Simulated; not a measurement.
# Ni4Se8Y4, r2SCAN: a self-consistent calculation at fixed positions

Program: an electronic-structure code (development build), plane waves with its own PAW datasets. The cell is a known structure type with other elements put in, at an estimated volume. It was generated, and needn't be a real material.

## Input

Lengths are in Å, energies in eV and positions fractional. Keys for the starting density, mixing and convergence are left out.

```yaml
crystal:
  lattice:
    - [13.954579, 0.0, 0.0]
    - [0.0, 4.129634, 0.0]
    - [0.0, 0.0, 6.525345]
  atoms:
    - { symbol: Ni, position: [0.4465, 0.25, 0.3919] }
    - { symbol: Ni, position: [0.0535, 0.75, 0.8919] }
    - { symbol: Ni, position: [0.9465, 0.25, 0.1081] }
    - { symbol: Ni, position: [0.5535, 0.75, 0.6081] }
    - { symbol: Se, position: [0.4623, 0.25, 0.7597] }
    - { symbol: Se, position: [0.0377, 0.75, 0.2597] }
    - { symbol: Se, position: [0.9623, 0.25, 0.7403] }
    - { symbol: Se, position: [0.5377, 0.75, 0.2403] }
    - { symbol: "Y", position: [0.13488, 0.25, 0.4925] }
    - { symbol: "Y", position: [0.36512, 0.75, 0.9925] }
    - { symbol: "Y", position: [0.63488, 0.25, 0.0075] }
    - { symbol: "Y", position: [0.86512, 0.75, 0.5075] }
    - { symbol: Se, position: [0.2934, 0.25, 0.231] }
    - { symbol: Se, position: [0.2066, 0.75, 0.731] }
    - { symbol: Se, position: [0.7934, 0.25, 0.269] }
    - { symbol: Se, position: [0.7066, 0.75, 0.769] }
kpoints:
  mp_grid: { grid: [2, 4, 3], shift: [0.0, 0.0, 0.5] }
magnetization:
  spin_polarized: false
scf:
  occupations: { method: fermi_dirac, width: 0.0884 }
  lower_state_search: "off"
hamiltonian:
  pseudopotentials: { kind: paw }
  xc: r2scan
basis:
  ecutwfc: 500
```

## Result

- Free energy: -82664.5656 eV per cell, -5166.5353 eV per atom (its zero depends on the PAW datasets)
- Energy extrapolated to zero smearing: -82664.2724 eV per cell
- Valence electrons: 244
- k-points at the start of the run: 12
- Spin: not polarised

Electrons near each atom are the smooth valence density's integral over a sphere (radii in Å: Ni 1.38, Se 1.40, Y 1.40). The spheres may overlap, only waves up to 11 Å⁻¹ are summed, and the values aren't ionic charges.

| Atom | Electrons |
|---|---|
| Ni 1 | 17.44 |
| Ni 2 | 17.44 |
| Ni 3 | 17.44 |
| Ni 4 | 17.44 |
| Se 5 | 15.23 |
| Se 6 | 15.23 |
| Se 7 | 15.23 |
| Se 8 | 15.23 |
| Y 9 | 8.80 |
| Y 10 | 8.80 |
| Y 11 | 8.80 |
| Y 12 | 8.80 |
| Se 13 | 15.25 |
| Se 14 | 15.25 |
| Se 15 | 15.25 |
| Se 16 | 15.25 |

Long-wave Fourier components of the smooth valence density, as its integral over the cell times exp(-iG·r), in electrons:

| h k l | d, Å | Re | Im |
|---|---|---|---|
| 2 0 0 | 6.977 | 50.3 | 0.00 |
| 1 0 1 | 5.911 | 20.8 | 0.00 |
| 1 0 -1 | 5.911 | 20.8 | 0.00 |
| 2 0 1 | 4.766 | 26.9 | 0.00 |
| 2 0 -1 | 4.766 | -26.9 | 0.00 |
| 3 0 1 | 3.788 | 48.1 | 0.00 |
| 3 0 -1 | 3.788 | 48.1 | 0.00 |
| 2 1 0 | 3.554 | 59.0 | 0.00 |
| 2 -1 0 | 3.554 | -59.0 | 0.00 |
| 0 1 1 | 3.490 | -37.4 | 0.00 |
| 0 1 -1 | 3.490 | 37.4 | 0.00 |
| 4 0 0 | 3.489 | 39.4 | 0.00 |
| 1 1 1 | 3.385 | 26.2 | 0.00 |
| 1 1 -1 | 3.385 | 26.2 | 0.00 |

This state isn't known to be the ground state.
